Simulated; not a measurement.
# Sn2Ho2Au2, PBE: a self-consistent calculation at fixed positions

Program: an electronic-structure code (development build), plane waves with its own PAW datasets. The cell is disordered. It was generated, and needn't be a real material.

## Input

Lengths are in Å, energies in eV and positions fractional. Keys for the starting density, mixing and convergence are left out.

```yaml
crystal:
  lattice:
    - [6.931862, -0.105303, 0.428914]
    - [0.004319, 4.193951, -0.560226]
    - [0.454366, 0.867019, 5.370626]
  atoms:
    - { symbol: Sn, position: [0.643598, 0.231964, 0.12943] }
    - { symbol: Sn, position: [0.975223, 0.866801, 0.092914] }
    - { symbol: Ho, position: [0.35089, 0.727939, 0.410659] }
    - { symbol: Ho, position: [0.945377, 0.245647, 0.579814] }
    - { symbol: Au, position: [0.635421, 0.738794, 0.799255] }
    - { symbol: Au, position: [0.327557, 0.139327, 0.879125] }
kpoints:
  mp_grid: { grid: [3, 4, 4], shift: [0.0, 0.0, 0.0] }
magnetization:
  spin_polarized: false
scf:
  occupations: { method: fermi_dirac }
  lower_state_search: "off"
hamiltonian:
  pseudopotentials: { kind: paw }
  xc: pbe
basis:
  ecutwfc: 420
```

## Result

- Free energy: -60983.3635 eV per cell, -10163.8939 eV per atom (its zero depends on the PAW datasets)
- Energy extrapolated to zero smearing: -60982.6470 eV per cell
- Valence electrons: 108
- k-points at the start of the run: 26
- Spin: not polarised

Electrons near each atom are the smooth valence density's integral over a sphere (radii in Å: Sn 1.40, Ho 1.40, Au 1.40). The spheres may overlap, only waves up to 11 Å⁻¹ are summed, and the values aren't ionic charges.

| Atom | Electrons |
|---|---|
| Sn 1 | 12.38 |
| Sn 2 | 12.28 |
| Ho 3 | 18.90 |
| Ho 4 | 18.91 |
| Au 5 | 17.90 |
| Au 6 | 17.84 |

Long-wave Fourier components of the smooth valence density, as its integral over the cell times exp(-iG·r), in electrons:

| h k l | d, Å | Re | Im |
|---|---|---|---|
| 1 0 0 | 6.874 | -8.26 | 0.50 |
| 0 0 1 | 5.402 | 3.51 | 11.0 |
| 1 0 1 | 4.575 | -13.9 | 4.74 |
| 0 1 0 | 4.228 | 14.8 | 0.64 |
| 1 0 -1 | 3.981 | -4.47 | 9.15 |
| 1 -1 0 | 3.644 | -0.32 | 9.72 |
| 1 1 0 | 3.560 | 7.90 | -19.1 |
| 2 0 0 | 3.437 | 4.54 | 15.3 |
| 0 1 1 | 3.380 | 19.2 | -1.24 |
| 0 1 -1 | 3.281 | 6.01 | -5.21 |
| 1 1 1 | 3.118 | 2.84 | -4.77 |
| 2 0 1 | 3.107 | -3.21 | -20.7 |
| 1 -1 1 | 3.092 | 12.3 | -15.8 |
| 1 -1 -1 | 2.955 | 24.6 | -48.2 |

This state isn't known to be the ground state.
